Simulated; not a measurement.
# HGeSrGa, a composed functional: a self-consistent calculation at fixed positions

Program: an electronic-structure code (development build), plane waves with its own PAW datasets. The cell is a known structure type with other elements put in, at an estimated volume, with no exact symmetry. It was generated, and needn't be a real material.

## Input

Lengths are in Å, energies in eV and positions fractional. Keys for the starting density, mixing and convergence are left out.

```yaml
crystal:
  lattice:
    - [2.19738391, 3.71517133, 0.01780505]
    - [-2.12761714, 3.67489049, 0.03577943]
    - [-0.021232, 0.03654545, 5.1454837]
  atoms:
    - { symbol: H, position: [0.753122, 0.612024, 0.867287] }
    - { symbol: Ge, position: [0.346127, 0.317496, 0.407981] }
    - { symbol: Sr, position: [0.014895, 0.97323, 0.985358] }
    - { symbol: Ga, position: [0.642782, 0.730734, 0.577788] }
kpoints:
  mp_grid: { grid: [5, 5, 4], shift: [0.0, 0.0, 0.5] }
magnetization:
  spin_polarized: false
scf:
  occupations: { method: fermi_dirac }
  lower_state_search: "off"
hamiltonian:
  pseudopotentials: { kind: paw }
  xc:
    exchange: { pbe: { weight: 1.0, kappa: 1.092, mu: 0.2413 } }
    correlation: { pbe: { weight: 1.0, beta: 0.0827 } }
basis:
  ecutwfc: 420
```

## Result

- Free energy: -11671.9610 eV per cell, -2917.9902 eV per atom (its zero depends on the PAW datasets)
- Energy extrapolated to zero smearing: -11671.9559 eV per cell
- Valence electrons: 38
- k-points at the start of the run: 50
- Spin: not polarised

Electrons near each atom are the smooth valence density's integral over a sphere (radii in Å: H 0.66, Ge 1.40, Sr 1.40, Ga 1.40). The spheres may overlap, only waves up to 11 Å⁻¹ are summed, and the values aren't ionic charges.

| Atom | Electrons |
|---|---|
| H 1 | 0.72 |
| Ge 2 | 12.94 |
| Sr 3 | 8.05 |
| Ga 4 | 12.25 |

Long-wave Fourier components of the smooth valence density, as its integral over the cell times exp(-iG·r), in electrons:

| h k l | d, Å | Re | Im |
|---|---|---|---|
| 0 0 1 | 5.145 | -12.3 | -0.06 |
| 1 0 0 | 3.763 | -6.74 | -0.80 |
| 0 1 0 | 3.702 | -0.70 | 1.55 |
| 1 1 0 | 3.694 | -7.48 | 1.95 |
| 1 0 -1 | 3.037 | 22.5 | -0.34 |
| 1 0 1 | 3.037 | 6.06 | 1.28 |
| 0 1 1 | 3.026 | -1.04 | 2.22 |
| 1 1 1 | 3.022 | 22.1 | -1.40 |
| 0 1 -1 | 2.984 | 17.9 | -1.20 |
| 1 1 -1 | 2.980 | 6.03 | -1.04 |
| 0 0 2 | 2.572 | 11.8 | 2.44 |
| 1 -1 0 | 2.162 | 16.8 | 1.34 |
| 2 1 0 | 2.158 | 18.2 | -1.64 |
| 0 1 2 | 2.127 | 12.8 | -0.39 |

This state isn't known to be the ground state.
